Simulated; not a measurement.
# Li2Y2F8, PBE: a self-consistent calculation at fixed positions

Program: an electronic-structure code (development build), plane waves with its own PAW datasets. The cell is strained, with displaced atoms. It was generated, and needn't be a real material.

## Input

Lengths are in Å, energies in eV and positions fractional. Keys for the starting density, mixing and convergence are left out.

```yaml
crystal:
  lattice:
    - [0.088724, 5.126499, -0.00571]
    - [4.988835, 0.088724, -0.035339]
    - [2.57621, 2.613659, -5.192529]
  atoms:
    - { symbol: Li, position: [0.373688, 0.110953, 0.749415] }
    - { symbol: Li, position: [0.628687, 0.879881, 0.253662] }
    - { symbol: "Y", position: [0.889243, 0.599876, 0.742191] }
    - { symbol: "Y", position: [0.132172, 0.347373, 0.253861] }
    - { symbol: F, position: [0.104093, 0.779856, 0.932641] }
    - { symbol: F, position: [0.245452, 0.942787, 0.421518] }
    - { symbol: F, position: [0.446052, 0.308901, 0.924077] }
    - { symbol: F, position: [0.827456, 0.637024, 0.406248] }
    - { symbol: F, position: [0.864581, 0.238907, 0.074552] }
    - { symbol: F, position: [0.722957, 0.04337, 0.570367] }
    - { symbol: F, position: [0.542338, 0.651804, 0.090725] }
    - { symbol: F, position: [0.192709, 0.345665, 0.602403] }
kpoints:
  mp_grid: { grid: [4, 4, 4], shift: [0.0, 0.0, 0.0] }
magnetization:
  spin_polarized: false
scf:
  occupations: { method: fermi_dirac }
  lower_state_search: "off"
hamiltonian:
  pseudopotentials: { kind: paw }
  xc: pbe
basis:
  ecutwfc: 420
```

## Result

- Free energy: -14595.2567 eV per cell, -1216.2714 eV per atom (its zero depends on the PAW datasets)
- Energy extrapolated to zero smearing: -14595.2567 eV per cell
- Valence electrons: 84
- k-points at the start of the run: 36
- Spin: not polarised

Electrons near each atom are the smooth valence density's integral over a sphere (radii in Å: Li 1.40, Y 1.40, F 0.96). The spheres may overlap, only waves up to 11 Å⁻¹ are summed, and the values aren't ionic charges.

| Atom | Electrons |
|---|---|
| Li 1 | 4.96 |
| Li 2 | 4.11 |
| Y 3 | 9.15 |
| Y 4 | 9.14 |
| F 5 | 6.76 |
| F 6 | 6.82 |
| F 7 | 6.78 |
| F 8 | 6.78 |
| F 9 | 6.80 |
| F 10 | 6.77 |
| F 11 | 6.76 |
| F 12 | 6.80 |

Long-wave Fourier components of the smooth valence density, as the integral over the cell of the density times exp(-iG·r), in electrons:

| h k l | d, Å | Re | Im |
|---|---|---|---|
| 0 0 1 | 5.172 | 0.19 | -0.79 |
| 1 0 1 | 4.595 | -6.37 | 0.66 |
| 1 0 0 | 4.588 | 9.09 | -0.63 |
| 0 1 1 | 4.517 | -7.48 | -1.59 |
| 0 1 0 | 4.467 | -6.88 | -2.30 |
| 1 1 1 | 3.638 | 1.84 | -2.00 |
| 1 -1 0 | 3.513 | 2.38 | -2.71 |
| 1 1 2 | 2.992 | 14.6 | 2.81 |
| 1 1 0 | 2.959 | -11.5 | 0.05 |
| 1 -1 -1 | 2.918 | -10.5 | 0.89 |
| 1 -1 1 | 2.894 | 11.6 | -2.72 |
| 1 0 2 | 2.863 | 4.48 | 3.13 |
| 1 0 -1 | 2.858 | -6.40 | -0.23 |
| 0 1 2 | 2.855 | -4.07 | 2.68 |

This state isn't known to be the ground state.
